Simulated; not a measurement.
# Au2Cl2O4H4, r2SCAN: a self-consistent calculation at fixed positions

Program: an electronic-structure code (development build), plane waves with its own PAW datasets. The cell is a known structure type with other elements put in, then strained and with its atoms displaced. It was generated, and needn't be a real material.

## Input

Lengths are in Å, energies in eV and positions fractional. Keys for the starting density, mixing and convergence are left out.

```yaml
crystal:
  lattice:
    - [5.886559, -0.075805, -0.036399]
    - [-0.047345, 3.667375, 0.042618]
    - [-2.595987, 0.101816, 5.886802]
  atoms:
    - { symbol: Au, position: [0.309376, 0.247779, 0.12996] }
    - { symbol: Au, position: [0.682628, 0.742368, 0.863391] }
    - { symbol: Cl, position: [0.242633, 0.745742, 0.436704] }
    - { symbol: Cl, position: [0.750788, 0.243347, 0.558572] }
    - { symbol: O, position: [0.101397, 0.750815, 0.921978] }
    - { symbol: O, position: [0.898246, 0.241541, 0.082368] }
    - { symbol: H, position: [0.111333, 0.744174, 0.780834] }
    - { symbol: H, position: [0.886647, 0.247552, 0.220865] }
    - { symbol: O, position: [0.57854, 0.748858, 0.158691] }
    - { symbol: O, position: [0.431125, 0.251301, 0.830157] }
    - { symbol: H, position: [0.708245, 0.747797, 0.302886] }
    - { symbol: H, position: [0.290008, 0.253249, 0.694766] }
kpoints:
  mp_grid: { grid: [4, 5, 3], shift: [0.5, 0.5, 0.5] }
magnetization:
  spin_polarized: false
scf:
  occupations: { method: fermi_dirac }
  lower_state_search: "off"
hamiltonian:
  pseudopotentials: { kind: paw }
  xc: r2scan
basis:
  ecutwfc: 500
```

## Result

- Free energy: -30823.5983 eV per cell, -2568.6332 eV per atom (its zero depends on the PAW datasets)
- Energy extrapolated to zero smearing: -30823.4337 eV per cell
- Valence electrons: 80
- k-points at the start of the run: 30
- Spin: not polarised

Electrons near each atom are the smooth valence density's integral over a sphere (radii in Å: Au 1.40, Cl 1.28, O 0.95, H 0.66). The spheres may overlap, only waves up to 11 Å⁻¹ are summed, and the values aren't ionic charges.

| Atom | Electrons |
|---|---|
| Au 1 | 17.52 |
| Au 2 | 17.54 |
| Cl 3 | 6.19 |
| Cl 4 | 6.20 |
| O 5 | 5.78 |
| O 6 | 5.78 |
| H 7 | 1.14 |
| H 8 | 1.18 |
| O 9 | 5.78 |
| O 10 | 5.79 |
| H 11 | 1.16 |
| H 12 | 1.17 |

Long-wave Fourier components of the smooth valence density, as its integral over the cell times exp(-iG·r), in electrons:

| h k l | d, Å | Re | Im |
|---|---|---|---|
| 0 0 1 | 5.870 | 26.3 | 0.34 |
| 1 0 0 | 5.371 | -12.3 | 0.00 |
| 1 0 -1 | 5.146 | 10.7 | 0.73 |
| 0 1 0 | 3.666 | -0.22 | -0.03 |
| 1 0 1 | 3.340 | -16.4 | -1.32 |
| 1 0 -2 | 3.180 | 17.6 | -0.44 |
| 0 1 1 | 3.142 | -11.9 | -0.60 |
| 0 1 -1 | 3.077 | 11.5 | 0.60 |
| 1 -1 0 | 3.048 | 14.0 | -0.02 |
| 1 -1 -1 | 3.035 | 13.6 | -0.35 |
| 1 1 0 | 3.008 | -13.0 | -0.52 |
| 1 1 -1 | 2.939 | -13.0 | -0.96 |
| 2 0 -1 | 2.938 | -9.72 | -1.37 |
| 0 0 2 | 2.935 | 1.42 | -0.38 |

This state isn't known to be the ground state.
